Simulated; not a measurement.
# S6Ba2Ag2Er2, PBE: a self-consistent calculation at fixed positions

Program: an electronic-structure code (development build), plane waves with its own PAW datasets. The cell is disordered. It was generated, and needn't be a real material.

## Input

Lengths are in Å, energies in eV and positions fractional. Keys for the starting density, mixing and convergence are left out.

```yaml
crystal:
  lattice:
    - [7.135494, -1.889578, 2.19048]
    - [0.178541, 5.876973, 0.095939]
    - [0.356758, 0.704344, 7.096751]
  atoms:
    - { symbol: S, position: [0.16733, 0.709013, 0.081554] }
    - { symbol: S, position: [0.287837, 0.928326, 0.495483] }
    - { symbol: S, position: [0.312663, 0.500628, 0.252774] }
    - { symbol: S, position: [0.985625, 0.594821, 0.423132] }
    - { symbol: S, position: [0.100729, 0.326841, 0.576796] }
    - { symbol: S, position: [0.699242, 0.003662, 0.619915] }
    - { symbol: Ba, position: [0.642833, 0.371844, 0.329109] }
    - { symbol: Ba, position: [0.925844, 0.870731, 0.869991] }
    - { symbol: Ag, position: [0.730963, 0.368838, 0.788423] }
    - { symbol: Ag, position: [0.4669, 0.991765, 0.093121] }
    - { symbol: Er, position: [0.345132, 0.453669, 0.796033] }
    - { symbol: Er, position: [0.033256, 0.08192, 0.273114] }
kpoints:
  mp_grid: { grid: [3, 3, 3], shift: [0.5, 0.0, 0.5] }
magnetization:
  spin_polarized: false
scf:
  occupations: { method: fermi_dirac }
  lower_state_search: "off"
hamiltonian:
  pseudopotentials: { kind: paw }
  xc: pbe
basis:
  ecutwfc: 420
```

## Result

- Free energy: -56669.5216 eV per cell, -4722.4601 eV per atom (its zero depends on the PAW datasets)
- Energy extrapolated to zero smearing: -56668.8978 eV per cell
- Valence electrons: 138
- k-points at the start of the run: 14
- Spin: not polarised

Electrons near each atom are the smooth valence density's integral over a sphere (radii in Å: S 1.32, Ba 1.40, Ag 1.40, Er 1.40). The spheres may overlap, only waves up to 11 Å⁻¹ are summed, and the values aren't ionic charges.

| Atom | Electrons |
|---|---|
| S 1 | 5.44 |
| S 2 | 5.18 |
| S 3 | 5.38 |
| S 4 | 5.41 |
| S 5 | 5.37 |
| S 6 | 5.27 |
| Ba 7 | 7.44 |
| Ba 8 | 7.44 |
| Ag 9 | 18.06 |
| Ag 10 | 17.99 |
| Er 11 | 19.92 |
| Er 12 | 20.01 |

Long-wave Fourier components of the smooth valence density, as the integral over the cell of the density times exp(-iG·r), in electrons:

| h k l | d, Å | Re | Im |
|---|---|---|---|
| 1 0 0 | 7.077 | -1.79 | -9.10 |
| 0 0 1 | 6.671 | 9.30 | 1.38 |
| 1 0 1 | 5.970 | -29.8 | -17.3 |
| 0 1 0 | 5.636 | 0.92 | -21.2 |
| 1 -1 0 | 5.110 | 0.59 | -1.21 |
| 0 1 1 | 4.789 | 10.9 | -30.2 |
| 1 -1 1 | 4.198 | -8.59 | -2.14 |
| 1 0 -1 | 4.195 | -4.71 | 10.5 |
| 1 1 1 | 4.006 | -23.0 | 12.8 |
| 0 1 -1 | 3.944 | -1.30 | 39.5 |
| 1 1 0 | 3.935 | 19.1 | 2.97 |
| 1 -1 -1 | 3.928 | -6.10 | -3.49 |
| 2 0 1 | 3.687 | -10.9 | -24.6 |
| 2 0 0 | 3.538 | 4.14 | 6.36 |

This state isn't known to be the ground state. Spin polarisation was switched off, and a magnetic state may lie much lower.
